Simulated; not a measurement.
# Be8Fe4, LDA: a self-consistent calculation at fixed positions

Program: an electronic-structure code (development build), plane waves with its own PAW datasets. The cell matches entry 7221338 of the Crystallography Open Database, at 1.041 times its volume per atom.

## Input

Lengths are in Å, energies in eV and positions fractional. Keys for the starting density, mixing and convergence are left out.

```yaml
crystal:
  lattice:
    - [4.279746, 0.0, 0.0]
    - [-2.139873, 3.706373, 0.0]
    - [0.0, 0.0, 6.963304]
  atoms:
    - { symbol: Be, position: [0.83031, 0.66062, 0.25] }
    - { symbol: Be, position: [0.16969, 0.83031, 0.75] }
    - { symbol: Be, position: [0.33938, 0.16969, 0.25] }
    - { symbol: Be, position: [0.16969, 0.33938, 0.75] }
    - { symbol: Be, position: [0.83031, 0.16969, 0.25] }
    - { symbol: Be, position: [0.66062, 0.83031, 0.75] }
    - { symbol: Be, position: [0.0, 0.0, 0.0] }
    - { symbol: Be, position: [0.0, 0.0, 0.5] }
    - { symbol: Fe, position: [0.3333, 0.6667, 0.06161] }
    - { symbol: Fe, position: [0.6666, 0.3333, 0.56161] }
    - { symbol: Fe, position: [0.3333, 0.6667, 0.43839] }
    - { symbol: Fe, position: [0.6667, 0.3334, 0.93839] }
kpoints:
  mp_grid: { grid: [5, 5, 3], shift: [0.0, 0.0, 0.0] }
magnetization:
  spin_polarized: false
scf:
  occupations: { method: methfessel_paxton, width: 0.0566 }
  lower_state_search: "off"
hamiltonian:
  pseudopotentials: { kind: paw }
  xc: lda
basis:
  ecutwfc: 420
```

## Result

- Free energy: -18387.0878 eV per cell, -1532.2573 eV per atom (its zero depends on the PAW datasets)
- Energy extrapolated to zero smearing: -18387.0862 eV per cell
- Valence electrons: 80
- k-points at the start of the run: 24
- Spin: not polarised

Electrons near each atom are the smooth valence density's integral over a sphere (radii in Å: Be 1.31, Fe 1.40). The spheres may overlap, only waves up to 11 Å⁻¹ are summed, and the values aren't ionic charges.

| Atom | Electrons |
|---|---|
| Be 1 | 2.43 |
| Be 2 | 2.43 |
| Be 3 | 2.43 |
| Be 4 | 2.43 |
| Be 5 | 2.43 |
| Be 6 | 2.43 |
| Be 7 | 2.39 |
| Be 8 | 2.39 |
| Fe 9 | 15.87 |
| Fe 10 | 15.87 |
| Fe 11 | 15.87 |
| Fe 12 | 15.87 |

Long-wave Fourier components of the smooth valence density, as its integral over the cell times exp(-iG·r), in electrons:

| h k l | d, Å | Re | Im |
|---|---|---|---|
| 0 1 0 | 3.706 | -22.7 | 0.00 |
| 1 0 0 | 3.706 | -22.7 | 0.00 |
| 1 -1 0 | 3.706 | -22.7 | -0.01 |
| 0 0 2 | 3.482 | 31.9 | 0.00 |
| 0 1 1 | 3.272 | 14.3 | 0.00 |
| 0 1 -1 | 3.272 | -14.3 | 0.01 |
| 1 0 1 | 3.272 | -14.3 | 0.00 |
| 1 0 -1 | 3.272 | 14.3 | 0.01 |
| 1 -1 1 | 3.272 | 14.3 | 0.00 |
| 1 -1 -1 | 3.272 | -14.3 | 0.00 |
| 0 1 2 | 2.538 | -14.3 | 0.00 |
| 0 1 -2 | 2.538 | -14.3 | 0.01 |
| 1 0 2 | 2.538 | -14.3 | 0.00 |
| 1 0 -2 | 2.538 | -14.3 | -0.01 |

This state isn't known to be the ground state.
